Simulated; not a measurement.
# Cm2O4, r2SCAN: a self-consistent calculation at fixed positions

Program: an electronic-structure code (development build), plane waves with its own PAW datasets. The cell is strained, with displaced atoms. It was generated, and needn't be a real material.

## Input

Lengths are in Å, energies in eV and positions fractional. Keys for the starting density, mixing and convergence are left out.

```yaml
crystal:
  lattice:
    - [-2.472394, -0.062375, 2.655944]
    - [2.716709, -0.01271, 2.900259]
    - [0.049665, 5.538495, -0.075084]
  atoms:
    - { symbol: Cm, position: [0.99144, 0.006714, 0.001665] }
    - { symbol: Cm, position: [0.5061, 0.493847, 0.492305] }
    - { symbol: O, position: [0.012595, 0.515915, 0.249936] }
    - { symbol: O, position: [0.491101, 0.012364, 0.735178] }
    - { symbol: O, position: [0.001739, 0.496719, 0.745914] }
    - { symbol: O, position: [0.509528, 0.006544, 0.255475] }
kpoints:
  mp_grid: { grid: [5, 5, 3], shift: [0.5, 0.0, 0.0] }
magnetization:
  spin_polarized: false
scf:
  occupations: { method: fermi_dirac, width: 0.0458 }
  lower_state_search: standard
hamiltonian:
  pseudopotentials: { kind: paw }
  xc: r2scan
basis:
  ecutwfc: 500
```

## Result

- Free energy: -34671.0805 eV per cell, -5778.5134 eV per atom (its zero depends on the PAW datasets)
- Energy extrapolated to zero smearing: -34671.0742 eV per cell
- Valence electrons: 60
- k-points at the start of the run: 38
- Spin: not polarised

Electrons near each atom are the smooth valence density's integral over a sphere (radii in Å: Cm 1.40, O 0.95). The spheres may overlap, only waves up to 11 Å⁻¹ are summed, and the values aren't ionic charges.

| Atom | Electrons |
|---|---|
| Cm 1 | 15.41 |
| Cm 2 | 15.49 |
| O 3 | 5.71 |
| O 4 | 5.67 |
| O 5 | 5.68 |
| O 6 | 5.70 |

Long-wave Fourier components of the smooth valence density, as the integral over the cell of the density times exp(-iG·r), in electrons:

| h k l | d, Å | Re | Im |
|---|---|---|---|
| 0 0 1 | 5.536 | -0.85 | -0.85 |
| 0 1 0 | 3.965 | 0.02 | -1.18 |
| 1 0 0 | 3.619 | 0.00 | 0.61 |
| 0 1 -1 | 3.231 | 19.3 | -0.34 |
| 0 1 1 | 3.216 | 20.6 | 0.34 |
| 1 0 -1 | 3.076 | 19.8 | -0.24 |
| 1 0 1 | 2.985 | 19.7 | 0.55 |
| 1 1 0 | 2.768 | 0.35 | 1.37 |
| 0 0 2 | 2.768 | 0.29 | -0.07 |
| 1 -1 0 | 2.586 | -0.19 | -0.27 |
| 1 1 -1 | 2.505 | -0.43 | 0.58 |
| 1 1 1 | 2.449 | 1.61 | -0.43 |
| 1 -1 -1 | 2.362 | 0.19 | 1.64 |
| 1 -1 1 | 2.325 | 0.91 | 0.90 |

This state isn't known to be the ground state. Spin polarisation was switched off, and a magnetic state may lie much lower.
